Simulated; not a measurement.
# F6VHf, PBE +U: a self-consistent calculation at fixed positions

Program: an electronic-structure code (development build), plane waves with its own PAW datasets. The cell is strained, with displaced atoms. It was generated, and needn't be a real material.

## Input

Lengths are in Å, energies in eV and positions fractional. Keys for the starting density, mixing and convergence are left out.

```yaml
crystal:
  lattice:
    - [0.096093, 4.128704, 3.831815]
    - [3.995378, 0.111558, 3.81635]
    - [4.019454, 4.137315, 0.087482]
  atoms:
    - { symbol: F, position: [0.236755, 0.238235, 0.762736] }
    - { symbol: F, position: [0.76202, 0.722049, 0.259293] }
    - { symbol: F, position: [0.749851, 0.243749, 0.252973] }
    - { symbol: F, position: [0.244471, 0.770004, 0.738082] }
    - { symbol: F, position: [0.230559, 0.779091, 0.238988] }
    - { symbol: F, position: [0.753845, 0.252366, 0.753136] }
    - { symbol: V, position: [0.493135, 0.506148, 0.501497] }
    - { symbol: Hf, position: [0.99567, 0.99105, 0.006584] }
kpoints:
  mp_grid: { grid: [4, 4, 4], shift: [0.0, 0.5, 0.5] }
magnetization:
  spin_polarized: true
scf:
  occupations: { method: fermi_dirac }
hamiltonian:
  pseudopotentials: { kind: paw }
  xc: pbe
  hubbard:
    projectors: all-electron-ortho-atomic
    sites: [{ species: V, l: d, u_eff: 5.44 }]
basis:
  ecutwfc: 420
```

## Result

- Free energy: -23491.0269 eV per cell, -2936.3784 eV per atom (its zero depends on the PAW datasets)
- Energy extrapolated to zero smearing: -23491.0269 eV per cell
- Valence electrons: 81
- k-points at the start of the run: 32
- Spin: collinear
- Total spin moment of the cell: about 3.0 μB

Electrons near each atom are the smooth valence density's integral over a sphere (radii in Å: F 0.96, V 1.40, Hf 1.40). The spheres may overlap, only waves up to 11 Å⁻¹ are summed, and the values aren't ionic charges. The spin moments are the program's own, from other spheres that don't overlap.

| Atom | Electrons | Spin moment, μB |
|---|---|---|
| F 1 | 6.88 | 0.01 |
| F 2 | 6.89 | 0.01 |
| F 3 | 6.80 | 0.01 |
| F 4 | 6.82 | 0.01 |
| F 5 | 6.80 | 0.00 |
| F 6 | 6.77 | 0.00 |
| V 7 | 12.70 | 2.04 |
| Hf 8 | 25.14 | 0.01 |

Eigenvalues of the Hubbard occupation matrices (spin up; spin down):

- V 7 3d: 0.09 0.12 0.99 0.99 0.99; 0.03 0.03 0.03 0.08 0.11

Long-wave Fourier components of the smooth valence density, as its integral over the cell times exp(-iG·r), in electrons:

| h k l | d, Å | Re | Im |
|---|---|---|---|
| 1 1 1 | 4.654 | 11.7 | 0.94 |
| 0 0 1 | 4.515 | 10.8 | -0.76 |
| 1 0 0 | 4.508 | 12.9 | 0.21 |
| 0 1 0 | 4.487 | 12.2 | 1.29 |
| 1 0 1 | 4.075 | 42.4 | -1.11 |
| 0 1 1 | 3.958 | 41.8 | -0.21 |
| 1 1 0 | 3.779 | 41.2 | -0.81 |
| 1 1 2 | 2.882 | 14.3 | -0.54 |
| 2 1 1 | 2.807 | 14.1 | 0.75 |
| 1 -1 0 | 2.798 | 14.1 | -3.29 |
| 1 2 1 | 2.758 | 13.8 | -1.53 |
| 0 1 -1 | 2.736 | 13.9 | -0.11 |
| 1 0 -1 | 2.709 | 13.6 | 1.13 |
| 2 1 2 | 2.476 | 6.76 | 0.13 |

This state isn't known to be the ground state.
